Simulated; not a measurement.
# Pb2H2, a composed functional: a self-consistent calculation at fixed positions

Program: an electronic-structure code (development build), plane waves with its own PAW datasets. The cell is a known structure type with other elements put in, at an estimated volume, with no exact symmetry. It was generated, and needn't be a real material.

## Input

Lengths are in Å, energies in eV and positions fractional. Keys for the starting density, mixing and convergence are left out.

```yaml
crystal:
  lattice:
    - [4.73526992, 0.01461351, -0.11302929]
    - [-2.35498009, 3.88790223, 0.24818145]
    - [-0.15936179, 0.31203983, 6.73484678]
  atoms:
    - { symbol: Pb, position: [0.329496, 0.700384, 0.080096] }
    - { symbol: Pb, position: [0.692788, 0.330341, 0.926013] }
    - { symbol: H, position: [0.313963, 0.675053, 0.341647] }
    - { symbol: H, position: [0.659874, 0.327879, 0.670598] }
kpoints:
  mp_grid: { grid: [3, 3, 2], shift: [0, 0, 0] }
magnetization:
  spin_polarized: false
scf:
  occupations: { method: fermi_dirac, width: 0.0401 }
hamiltonian:
  pseudopotentials: { kind: paw }
  xc:
    exchange: pbe
    correlation: pbe
    exx: { coeff: 0.203, omega: 0.286 }
basis:
  ecutwfc: 420
```

## Result

The hybrid ran on the mesh above. Its free energy and density were then corrected to a 5×5×3 mesh, by adding the change that a PBE run showed between the two meshes.

- Free energy: -23847.8381 eV per cell, -5961.9595 eV per atom (its zero depends on the PAW datasets)
- Valence electrons: 30
- k-points at the start of the run: 10
- Spin: not polarised

Electrons near each atom are the smooth valence density's integral over a sphere (radii in Å: Pb 1.40, H 0.66). The spheres may overlap, only waves up to 11 Å⁻¹ are summed, and the values aren't ionic charges.

| Atom | Electrons |
|---|---|
| Pb 1 | 12.27 |
| Pb 2 | 12.29 |
| H 3 | 0.63 |
| H 4 | 0.65 |

Long-wave Fourier components of the smooth valence density, as its integral over the cell times exp(-iG·r), in electrons:

| h k l | d, Å | Re | Im |
|---|---|---|---|
| 0 0 1 | 6.706 | 20.4 | -0.38 |
| 1 0 0 | 4.058 | -8.83 | 0.50 |
| 1 -1 0 | 4.023 | -13.8 | -0.43 |
| 0 1 0 | 3.882 | -8.21 | 0.72 |
| 1 -1 -1 | 3.596 | -17.2 | -0.84 |
| 0 1 1 | 3.508 | 2.72 | -0.21 |
| 1 0 1 | 3.485 | -14.4 | 1.18 |
| 1 0 -1 | 3.458 | 2.35 | 0.14 |
| 0 0 2 | 3.353 | 8.94 | -0.32 |
| 1 -1 1 | 3.320 | -2.65 | 0.05 |
| 0 1 -1 | 3.228 | -13.3 | 0.94 |
| 1 -1 -2 | 2.698 | -11.9 | -0.63 |
| 0 1 2 | 2.667 | 6.13 | -0.86 |
| 1 0 2 | 2.596 | -11.1 | 1.37 |

This state isn't known to be the ground state.
